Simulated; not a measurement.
# Pb2W2O8, r2SCAN: a self-consistent calculation at fixed positions

Program: an electronic-structure code (development build), plane waves with its own PAW datasets. The cell matches entry 9009812 of the Crystallography Open Database, at 0.972 times its volume per atom.

## Input

Lengths are in Å, energies in eV and positions fractional. Keys for the starting density, mixing and convergence are left out.

```yaml
crystal:
  lattice:
    - [0.0, 5.412364, 0.0]
    - [5.412364, 0.0, 0.0]
    - [2.706182, 2.706182, -5.966335]
  atoms:
    - { symbol: Pb, position: [0.875, 0.625, 0.75] }
    - { symbol: Pb, position: [0.125, 0.375, 0.25] }
    - { symbol: W, position: [0.375, 0.125, 0.75] }
    - { symbol: W, position: [0.625, 0.875, 0.25] }
    - { symbol: O, position: [0.15524, 0.27492, 0.91352] }
    - { symbol: O, position: [0.77492, 0.93124, 0.41352] }
    - { symbol: O, position: [0.43124, 0.81156, 0.91352] }
    - { symbol: O, position: [0.31156, 0.65524, 0.41352] }
    - { symbol: O, position: [0.84476, 0.72508, 0.08648] }
    - { symbol: O, position: [0.22508, 0.06876, 0.58648] }
    - { symbol: O, position: [0.56876, 0.18844, 0.08648] }
    - { symbol: O, position: [0.68844, 0.34476, 0.58648] }
kpoints:
  mp_grid: { grid: [4, 4, 3], shift: [0.0, 0.0, 0.5] }
magnetization:
  spin_polarized: false
scf:
  occupations: { method: fermi_dirac }
  lower_state_search: "off"
hamiltonian:
  pseudopotentials: { kind: paw }
  xc: r2scan
basis:
  ecutwfc: 500
```

## Result

- Free energy: -49188.9683 eV per cell, -4099.0807 eV per atom (its zero depends on the PAW datasets)
- Energy extrapolated to zero smearing: -49188.9683 eV per cell
- Valence electrons: 104
- k-points at the start of the run: 26
- Spin: not polarised

Electrons near each atom are the smooth valence density's integral over a sphere (radii in Å: Pb 1.40, W 1.40, O 0.95). The spheres may overlap, only waves up to 11 Å⁻¹ are summed, and the values aren't ionic charges.

| Atom | Electrons |
|---|---|
| Pb 1 | 11.75 |
| Pb 2 | 11.75 |
| W 3 | 14.35 |
| W 4 | 14.35 |
| O 5 | 5.82 |
| O 6 | 5.82 |
| O 7 | 5.82 |
| O 8 | 5.82 |
| O 9 | 5.82 |
| O 10 | 5.82 |
| O 11 | 5.82 |
| O 12 | 5.82 |

Long-wave Fourier components of the smooth valence density, as its integral over the cell times exp(-iG·r), in electrons:

| h k l | d, Å | Re | Im |
|---|---|---|---|
| 0 1 0 | 4.929 | 5.99 | 0.00 |
| 0 1 1 | 4.929 | 5.99 | 0.00 |
| 1 0 0 | 4.929 | -5.99 | 0.00 |
| 1 0 1 | 4.929 | 5.99 | 0.00 |
| 1 1 0 | 3.221 | -32.7 | 0.00 |
| 1 1 2 | 3.221 | 32.7 | 0.00 |
| 1 -1 1 | 3.221 | 32.7 | 0.00 |
| 1 -1 -1 | 3.221 | -32.7 | 0.00 |
| 0 1 2 | 3.205 | -6.96 | 0.00 |
| 0 1 -1 | 3.205 | -6.96 | 0.00 |
| 1 0 2 | 3.205 | 6.96 | 0.00 |
| 1 0 -1 | 3.205 | -6.96 | 0.00 |
| 0 0 2 | 2.983 | -12.4 | 0.00 |
| 0 2 1 | 2.706 | 7.11 | 0.00 |

This state isn't known to be the ground state.
